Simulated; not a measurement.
# Bi8Mn2S14, a composed functional: a self-consistent calculation at fixed positions

Program: an electronic-structure code (development build), plane waves with its own PAW datasets. The cell is a slab in vacuum. It was generated, and needn't be a real material.

## Input

Lengths are in Å, energies in eV and positions fractional. Keys for the starting density, mixing and convergence are left out.

```yaml
crystal:
  lattice:
    - [4.004859, 0.0, 0.0]
    - [1.94115, 6.664308, 0.0]
    - [0.0, 0.0, 35.926455]
  atoms:
    - { symbol: Bi, position: [0.864256, 0.260872, 0.010378] }
    - { symbol: Bi, position: [0.562589, 0.745714, 0.337958] }
    - { symbol: Bi, position: [0.939782, 0.180038, 0.289304] }
    - { symbol: Bi, position: [0.694197, 0.582274, 0.612941] }
    - { symbol: Bi, position: [0.624963, 0.805803, 0.096859] }
    - { symbol: Bi, position: [0.304351, 0.242582, 0.432049] }
    - { symbol: Bi, position: [0.187855, 0.631609, 0.200317] }
    - { symbol: Bi, position: [0.921725, 0.070486, 0.519106] }
    - { symbol: Mn, position: [0.906132, 0.203046, 0.149087] }
    - { symbol: Mn, position: [0.713145, 0.670311, 0.474454] }
    - { symbol: S, position: [0.930304, 0.043554, 0.090561] }
    - { symbol: S, position: [0.738213, 0.526726, 0.412412] }
    - { symbol: S, position: [0.794714, 0.390513, 0.208443] }
    - { symbol: S, position: [0.523186, 0.826564, 0.539473] }
    - { symbol: S, position: [0.499394, 0.857177, 0.263133] }
    - { symbol: S, position: [0.349241, 0.337693, 0.597938] }
    - { symbol: S, position: [0.212158, 0.593072, 0.031943] }
    - { symbol: S, position: [0.945802, 0.02755, 0.359575] }
    - { symbol: S, position: [0.611944, 0.909432, 0.168276] }
    - { symbol: S, position: [0.215962, 0.421469, 0.480971] }
    - { symbol: S, position: [0.28699, 0.507629, 0.14058] }
    - { symbol: S, position: [0.049205, 0.950227, 0.457711] }
    - { symbol: S, position: [0.255877, 0.401973, 0.308338] }
    - { symbol: S, position: [0.976214, 0.867007, 0.629215] }
kpoints:
  mp_grid: { grid: [5, 3, 1], shift: [0.5, 0.0, 0.0] }
magnetization:
  spin_polarized: false
scf:
  occupations: { method: fermi_dirac, width: 0.0355 }
  lower_state_search: "off"
hamiltonian:
  pseudopotentials: { kind: paw }
  xc:
    exchange: { pbe: { weight: 1.0, kappa: 1.227, mu: 0.1072 } }
    correlation: pbesol
basis:
  ecutwfc: 420
```

## Result

- Free energy: -117785.6032 eV per cell, -4907.7335 eV per atom (its zero depends on the PAW datasets)
- Energy extrapolated to zero smearing: -117785.5281 eV per cell
- Valence electrons: 234
- k-points at the start of the run: 8
- Spin: not polarised

Electrons near each atom are the smooth valence density's integral over a sphere (radii in Å: Bi 1.40, Mn 1.40, S 1.32). The spheres may overlap, only waves up to 11 Å⁻¹ are summed, and the values aren't ionic charges.

| Atom | Electrons |
|---|---|
| Bi 1 | 12.54 |
| Bi 2 | 12.56 |
| Bi 3 | 12.76 |
| Bi 4 | 12.66 |
| Bi 5 | 12.77 |
| Bi 6 | 13.05 |
| Bi 7 | 12.91 |
| Bi 8 | 12.79 |
| Mn 9 | 14.02 |
| Mn 10 | 14.22 |
| S 11 | 5.40 |
| S 12 | 5.20 |
| S 13 | 5.32 |
| S 14 | 5.19 |
| S 15 | 5.11 |
| S 16 | 5.14 |
| S 17 | 4.95 |
| S 18 | 5.14 |
| S 19 | 5.17 |
| S 20 | 5.65 |
| S 21 | 5.33 |
| S 22 | 5.36 |
| S 23 | 5.33 |
| S 24 | 5.04 |

Long-wave Fourier components of the smooth valence density, as its integral over the cell times exp(-iG·r), in electrons:

| h k l | d, Å | Re | Im |
|---|---|---|---|
| 0 0 1 | 35.926 | -44.2 | -92.2 |
| 0 0 2 | 17.963 | 31.4 | -35.9 |
| 0 0 3 | 11.976 | -20.2 | -7.51 |
| 0 0 4 | 8.982 | -2.92 | -3.55 |
| 0 0 5 | 7.185 | -1.87 | -8.11 |
| 0 1 0 | 6.664 | -3.28 | 2.26 |
| 0 1 1 | 6.553 | -2.21 | -15.7 |
| 0 1 -1 | 6.553 | 5.27 | -6.03 |
| 0 1 2 | 6.248 | 13.8 | -1.35 |
| 0 1 -2 | 6.248 | -7.89 | -9.26 |
| 0 0 6 | 5.988 | 28.6 | 36.4 |
| 0 1 3 | 5.823 | -6.94 | -13.3 |
| 0 1 -3 | 5.823 | -3.49 | 3.27 |
| 0 1 4 | 5.352 | 8.48 | -34.1 |

This state isn't known to be the ground state.
